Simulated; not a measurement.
# GaNi2Hf, PBE with spin-orbit coupling: a self-consistent calculation at fixed positions

Program: an electronic-structure code (development build), plane waves with its own PAW datasets. The cell is strained, with displaced atoms. It was generated, and needn't be a real material.

## Input

Lengths are in Å, energies in eV and positions fractional. Keys for the starting density, mixing and convergence are left out.

```yaml
crystal:
  lattice:
    - [0.196412, 3.245544, 3.35386]
    - [3.04291, 0.164233, 3.386039]
    - [2.965559, 3.200372, 0.241584]
  atoms:
    - { symbol: Ga, position: [0.022979, 0.958884, 0.973113] }
    - { symbol: Ni, position: [0.27366, 0.253753, 0.246445], spin: 2, spin_axis: [0.67865, 0.73238, 0.05528] }
    - { symbol: Ni, position: [0.734035, 0.759808, 0.749596], spin: 2, spin_axis: [0.67865, 0.73238, 0.05528] }
    - { symbol: Hf, position: [0.510259, 0.490483, 0.498709] }
kpoints:
  mp_grid: { grid: [5, 5, 5], shift: [0.5, 0.5, 0.5] }
magnetization:
  noncollinear: true
  spin_orbit: true
scf:
  occupations: { method: fermi_dirac }
hamiltonian:
  pseudopotentials: { kind: paw_fr }
  xc: pbe
basis:
  ecutwfc: 420
```

## Result

- Free energy: -31205.0189 eV per cell, -7801.2547 eV per atom (its zero depends on the PAW datasets)
- Energy extrapolated to zero smearing: -31204.9733 eV per cell
- Valence electrons: 75
- k-points at the start of the run: 125
- Spin: spinor wavefunctions, with every site's spin moment under 0.01 μB

Electrons near each atom are the smooth valence density's integral over a sphere (radii in Å: Ga 1.40, Ni 1.38, Hf 1.40). The spheres may overlap, only waves up to 11 Å⁻¹ are summed, and the values aren't ionic charges.

| Atom | Electrons |
|---|---|
| Ga 1 | 12.24 |
| Ni 2 | 17.79 |
| Ni 3 | 17.73 |
| Hf 4 | 24.08 |

Long-wave Fourier components of the smooth valence density, as the integral over the cell of the density times exp(-iG·r), in electrons:

| h k l | d, Å | Re | Im |
|---|---|---|---|
| 1 1 1 | 3.794 | -7.19 | 2.63 |
| 0 1 0 | 3.546 | -9.01 | 1.36 |
| 1 0 0 | 3.478 | -12.9 | -0.12 |
| 0 0 1 | 3.431 | -8.93 | 1.50 |
| 1 1 0 | 3.234 | -0.39 | 2.87 |
| 1 0 1 | 3.134 | -0.52 | -0.46 |
| 0 1 1 | 2.896 | -1.80 | 5.67 |
| 2 1 1 | 2.325 | 44.6 | -1.59 |
| 1 2 1 | 2.258 | 43.0 | 2.54 |
| 0 1 -1 | 2.183 | 43.0 | 0.11 |
| 1 1 2 | 2.166 | 42.0 | 2.43 |
| 1 -1 0 | 2.091 | 40.6 | -3.98 |
| 1 0 -1 | 2.070 | 40.6 | -3.89 |
| 2 2 1 | 2.020 | -10.0 | 3.24 |

This state isn't known to be the ground state.
